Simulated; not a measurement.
# Al4Hf4Pt4, r2SCAN: a self-consistent calculation at fixed positions

Program: an electronic-structure code (development build), plane waves with its own PAW datasets. The cell is a known structure type with other elements put in, then strained and with its atoms displaced. It was generated, and needn't be a real material.

## Input

Lengths are in Å, energies in eV and positions fractional. Keys for the starting density, mixing and convergence are left out.

```yaml
crystal:
  lattice:
    - [6.315449, -0.000928, 0.000698]
    - [-0.00055, 3.745977, -0.001291]
    - [0.0008, -0.002496, 7.238508]
  atoms:
    - { symbol: Al, position: [0.755277, 0.238268, 0.638154] }
    - { symbol: Al, position: [0.745527, 0.76848, 0.105308] }
    - { symbol: Al, position: [0.243155, 0.225304, 0.864504] }
    - { symbol: Al, position: [0.235354, 0.72242, 0.380858] }
    - { symbol: Hf, position: [0.009352, 0.240251, 0.179736] }
    - { symbol: Hf, position: [0.462711, 0.781665, 0.671319] }
    - { symbol: Hf, position: [0.514364, 0.226841, 0.318954] }
    - { symbol: Hf, position: [0.952539, 0.698741, 0.835387] }
    - { symbol: Pt, position: [0.164146, 0.249784, 0.54058] }
    - { symbol: Pt, position: [0.353324, 0.741484, 0.062] }
    - { symbol: Pt, position: [0.661017, 0.257, 0.943958] }
    - { symbol: Pt, position: [0.858467, 0.720172, 0.44662] }
kpoints:
  mp_grid: { grid: [3, 5, 3], shift: [0.0, 0.5, 0.5] }
magnetization:
  spin_polarized: false
scf:
  occupations: { method: fermi_dirac, width: 0.1029 }
  lower_state_search: "off"
hamiltonian:
  pseudopotentials: { kind: paw }
  xc: r2scan
basis:
  ecutwfc: 500
```

## Result

- Free energy: -115246.3964 eV per cell, -9603.8664 eV per atom (its zero depends on the PAW datasets)
- Energy extrapolated to zero smearing: -115246.2618 eV per cell
- Valence electrons: 188
- k-points at the start of the run: 23
- Spin: not polarised

Electrons near each atom are the smooth valence density's integral over a sphere (radii in Å: Al 1.40, Hf 1.40, Pt 1.40). The spheres may overlap, only waves up to 11 Å⁻¹ are summed, and the values aren't ionic charges.

| Atom | Electrons |
|---|---|
| Al 1 | 3.28 |
| Al 2 | 3.62 |
| Al 3 | 3.09 |
| Al 4 | 3.73 |
| Hf 5 | 24.35 |
| Hf 6 | 24.34 |
| Hf 7 | 24.28 |
| Hf 8 | 24.50 |
| Pt 9 | 17.71 |
| Pt 10 | 17.48 |
| Pt 11 | 17.74 |
| Pt 12 | 17.50 |

Long-wave Fourier components of the smooth valence density, as its integral over the cell times exp(-iG·r), in electrons:

| h k l | d, Å | Re | Im |
|---|---|---|---|
| 0 0 1 | 7.239 | 0.43 | -3.06 |
| 1 0 0 | 6.315 | 0.13 | 1.71 |
| 1 0 1 | 4.759 | 5.38 | 5.77 |
| 1 0 -1 | 4.758 | 10.1 | 8.11 |
| 0 1 0 | 3.746 | -1.73 | -1.31 |
| 0 0 2 | 3.619 | -5.28 | 1.66 |
| 0 1 -1 | 3.328 | 42.7 | 4.87 |
| 0 1 1 | 3.326 | -51.0 | -3.80 |
| 1 -1 0 | 3.222 | -11.2 | -3.14 |
| 1 1 0 | 3.221 | -11.5 | -4.50 |
| 2 0 0 | 3.158 | 47.9 | 14.7 |
| 1 0 2 | 3.140 | -27.4 | 3.65 |
| 1 0 -2 | 3.140 | 33.0 | -6.05 |
| 1 -1 1 | 2.945 | -21.9 | -3.63 |

This state isn't known to be the ground state.
